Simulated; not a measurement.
# Rh4Sb4Ag4, PBEsol: a self-consistent calculation at fixed positions

Program: an electronic-structure code (development build), plane waves with its own PAW datasets. The cell is a known structure type with other elements put in, at an estimated volume. It was generated, and needn't be a real material.

## Input

Lengths are in Å, energies in eV and positions fractional. Keys for the starting density, mixing and convergence are left out.

```yaml
crystal:
  lattice:
    - [7.284375, 0.0, 0.0]
    - [0.0, 4.337737, 0.0]
    - [0.0, 0.0, 7.931727]
  atoms:
    - { symbol: Rh, position: [0.0173, 0.25, 0.6967] }
    - { symbol: Rh, position: [0.4827, 0.75, 0.1967] }
    - { symbol: Rh, position: [0.5173, 0.25, 0.8033] }
    - { symbol: Rh, position: [0.9827, 0.75, 0.3033] }
    - { symbol: Sb, position: [0.2592, 0.25, 0.3887] }
    - { symbol: Sb, position: [0.2408, 0.75, 0.8887] }
    - { symbol: Sb, position: [0.7592, 0.25, 0.1113] }
    - { symbol: Sb, position: [0.7408, 0.75, 0.6113] }
    - { symbol: Ag, position: [0.144, 0.25, 0.0661] }
    - { symbol: Ag, position: [0.356, 0.75, 0.5661] }
    - { symbol: Ag, position: [0.644, 0.25, 0.4339] }
    - { symbol: Ag, position: [0.856, 0.75, 0.9339] }
kpoints:
  mp_grid: { grid: [3, 4, 3], shift: [0.0, 0.0, 0.5] }
magnetization:
  spin_polarized: false
scf:
  occupations: { method: fermi_dirac }
  lower_state_search: "off"
hamiltonian:
  pseudopotentials: { kind: paw }
  xc: pbesol
basis:
  ecutwfc: 420
```

## Result

- Free energy: -81071.6005 eV per cell, -6755.9667 eV per atom (its zero depends on the PAW datasets)
- Energy extrapolated to zero smearing: -81071.4327 eV per cell
- Valence electrons: 204
- k-points at the start of the run: 12
- Spin: not polarised

Electrons near each atom are the smooth valence density's integral over a sphere (radii in Å: Rh 1.40, Sb 1.40, Ag 1.40). The spheres may overlap, only waves up to 11 Å⁻¹ are summed, and the values aren't ionic charges.

| Atom | Electrons |
|---|---|
| Rh 1 | 15.87 |
| Rh 2 | 15.87 |
| Rh 3 | 15.87 |
| Rh 4 | 15.87 |
| Sb 5 | 13.09 |
| Sb 6 | 13.09 |
| Sb 7 | 13.09 |
| Sb 8 | 13.09 |
| Ag 9 | 18.16 |
| Ag 10 | 18.16 |
| Ag 11 | 18.16 |
| Ag 12 | 18.16 |

Long-wave Fourier components of the smooth valence density, as its integral over the cell times exp(-iG·r), in electrons:

| h k l | d, Å | Re | Im |
|---|---|---|---|
| 1 0 1 | 5.365 | 20.4 | 0.00 |
| 1 0 -1 | 5.365 | 20.4 | 0.00 |
| 0 0 2 | 3.966 | 6.79 | 0.00 |
| 0 1 1 | 3.806 | -2.66 | 0.00 |
| 0 1 -1 | 3.806 | 2.66 | 0.00 |
| 2 0 0 | 3.642 | -5.74 | 0.00 |
| 1 0 2 | 3.483 | 3.41 | 0.00 |
| 1 0 -2 | 3.483 | -3.41 | 0.00 |
| 1 1 1 | 3.373 | -7.98 | 0.00 |
| 1 1 -1 | 3.373 | -7.98 | 0.00 |
| 1 -1 1 | 3.373 | 7.98 | 0.00 |
| 1 -1 -1 | 3.373 | 7.98 | 0.00 |
| 2 0 1 | 3.310 | -8.82 | 0.00 |
| 2 0 -1 | 3.310 | 8.82 | 0.00 |

This state isn't known to be the ground state.
